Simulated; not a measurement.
# Sc3GeB, r2SCAN: a self-consistent calculation at fixed positions

Program: an electronic-structure code (development build), plane waves with its own PAW datasets. The cell is a known structure type with other elements put in, then strained and with its atoms displaced. It was generated, and needn't be a real material.

## Input

Lengths are in Å, energies in eV and positions fractional. Keys for the starting density, mixing and convergence are left out.

```yaml
crystal:
  lattice:
    - [4.474247, -0.089731, 0.024003]
    - [-0.089731, 4.357931, -0.089919]
    - [0.024003, -0.089919, 4.436925]
  atoms:
    - { symbol: Sc, position: [0.991228, 0.478334, 0.474196] }
    - { symbol: Sc, position: [0.515216, 0.008825, 0.48514] }
    - { symbol: Sc, position: [0.477067, 0.504471, 0.037824] }
    - { symbol: Ge, position: [0.007293, 0.965437, 0.987154] }
    - { symbol: B, position: [0.505132, 0.522325, 0.505532] }
kpoints:
  mp_grid: { grid: [4, 4, 4], shift: [0.0, 0.0, 0.0] }
magnetization:
  spin_polarized: false
scf:
  occupations: { method: tetrahedron }
  lower_state_search: "off"
hamiltonian:
  pseudopotentials: { kind: paw }
  xc: r2scan
basis:
  ecutwfc: 500
```

## Result

- Free energy: -10883.3433 eV per cell, -2176.6687 eV per atom (its zero depends on the PAW datasets)
- Valence electrons: 50
- k-points at the start of the run: 36
- Spin: not polarised

Electrons near each atom are the smooth valence density's integral over a sphere (radii in Å: Sc 1.40, Ge 1.40, B 1.15). The spheres may overlap, only waves up to 11 Å⁻¹ are summed, and the values aren't ionic charges.

| Atom | Electrons |
|---|---|
| Sc 1 | 9.78 |
| Sc 2 | 9.85 |
| Sc 3 | 9.82 |
| Ge 4 | 12.95 |
| B 5 | 3.27 |

Long-wave Fourier components of the smooth valence density, as its integral over the cell times exp(-iG·r), in electrons:

| h k l | d, Å | Re | Im |
|---|---|---|---|
| 1 0 0 | 4.471 | 1.12 | -0.40 |
| 0 0 1 | 4.434 | 0.91 | -3.07 |
| 0 1 0 | 4.353 | 0.86 | 1.52 |
| 1 -1 0 | 3.184 | 4.85 | -0.52 |
| 0 1 -1 | 3.171 | 5.35 | 0.57 |
| 1 0 1 | 3.163 | 5.42 | -0.54 |
| 1 0 -1 | 3.134 | 5.53 | -4.27 |
| 1 1 0 | 3.058 | 5.12 | 1.88 |
| 0 1 1 | 3.045 | 4.59 | 5.93 |
| 1 -1 1 | 2.632 | 24.3 | -1.34 |
| 1 1 -1 | 2.544 | 23.3 | 1.70 |
| 1 -1 -1 | 2.542 | 22.7 | -2.91 |
| 1 1 1 | 2.492 | 22.8 | 3.22 |
| 2 0 0 | 2.236 | 22.4 | 0.14 |

This state isn't known to be the ground state.
